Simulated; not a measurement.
# O7SrAl2B2, r2SCAN: a self-consistent calculation at fixed positions

Program: an electronic-structure code (development build), plane waves with its own PAW datasets. The cell matches entry 1521340 of the Crystallography Open Database, at 1.040 times its volume per atom.

## Input

Lengths are in Å, energies in eV and positions fractional. Keys for the starting density, mixing and convergence are left out.

```yaml
crystal:
  lattice:
    - [2.484251, 4.302841, 0.0]
    - [-2.484251, 4.302841, 0.0]
    - [0.0, -2.868557, 8.083729]
  atoms:
    - { symbol: O, position: [0.5, 0.4999, 0.4999] }
    - { symbol: O, position: [0.3205, 0.9572, 0.7927] }
    - { symbol: O, position: [0.515, 0.3205, 0.7927] }
    - { symbol: O, position: [0.9572, 0.515, 0.7927] }
    - { symbol: O, position: [0.485, 0.0428, 0.2073] }
    - { symbol: O, position: [0.0428, 0.6795, 0.2073] }
    - { symbol: O, position: [0.6795, 0.485, 0.2073] }
    - { symbol: Sr, position: [0.0, 0.0, 0.0] }
    - { symbol: Al, position: [0.5704, 0.5703, 0.7111] }
    - { symbol: Al, position: [0.4296, 0.4297, 0.2889] }
    - { symbol: B, position: [0.7353, 0.7352, 0.2058] }
    - { symbol: B, position: [0.2647, 0.2648, 0.7942] }
kpoints:
  mp_grid: { grid: [4, 4, 3], shift: [0.0, 0.0, 0.5] }
magnetization:
  spin_polarized: false
scf:
  occupations: { method: fermi_dirac }
  lower_state_search: "off"
hamiltonian:
  pseudopotentials: { kind: paw }
  xc: r2scan
total_charge: -2
basis:
  ecutwfc: 500
```

## Result

- Free energy: -8931.0219 eV per cell, -744.2518 eV per atom (its zero depends on the PAW datasets)
- Energy extrapolated to zero smearing: -8930.9289 eV per cell
- Valence electrons: 66
- k-points at the start of the run: 26
- Spin: not polarised

Electrons near each atom are the smooth valence density's integral over a sphere (radii in Å: O 0.95, Sr 1.40, Al 1.40, B 1.15). The spheres may overlap, only waves up to 11 Å⁻¹ are summed, and the values aren't ionic charges.

| Atom | Electrons |
|---|---|
| O 1 | 5.91 |
| O 2 | 5.99 |
| O 3 | 5.99 |
| O 4 | 5.99 |
| O 5 | 5.99 |
| O 6 | 5.99 |
| O 7 | 5.99 |
| Sr 8 | 8.12 |
| Al 9 | 4.70 |
| Al 10 | 4.71 |
| B 11 | 5.00 |
| B 12 | 5.00 |

Long-wave Fourier components of the smooth valence density, as its integral over the cell times exp(-iG·r), in electrons:

| h k l | d, Å | Re | Im |
|---|---|---|---|
| 0 0 1 | 8.084 | 12.3 | 0.00 |
| 0 1 0 | 4.237 | -6.31 | 0.00 |
| 1 0 0 | 4.237 | -6.31 | 0.00 |
| 1 1 -1 | 4.237 | -6.31 | 0.00 |
| 0 1 -1 | 4.055 | 2.68 | 0.00 |
| 1 0 -1 | 4.055 | 2.68 | 0.00 |
| 1 1 0 | 4.055 | 2.68 | 0.00 |
| 0 0 2 | 4.042 | -19.8 | 0.01 |
| 0 1 1 | 3.509 | 16.8 | 0.01 |
| 1 0 1 | 3.509 | 16.8 | 0.00 |
| 1 1 -2 | 3.509 | 16.8 | 0.00 |
| 0 1 -2 | 3.219 | 0.77 | 0.00 |
| 1 0 -2 | 3.219 | 0.77 | 0.01 |
| 1 1 1 | 3.219 | 0.76 | -0.01 |

This state isn't known to be the ground state.
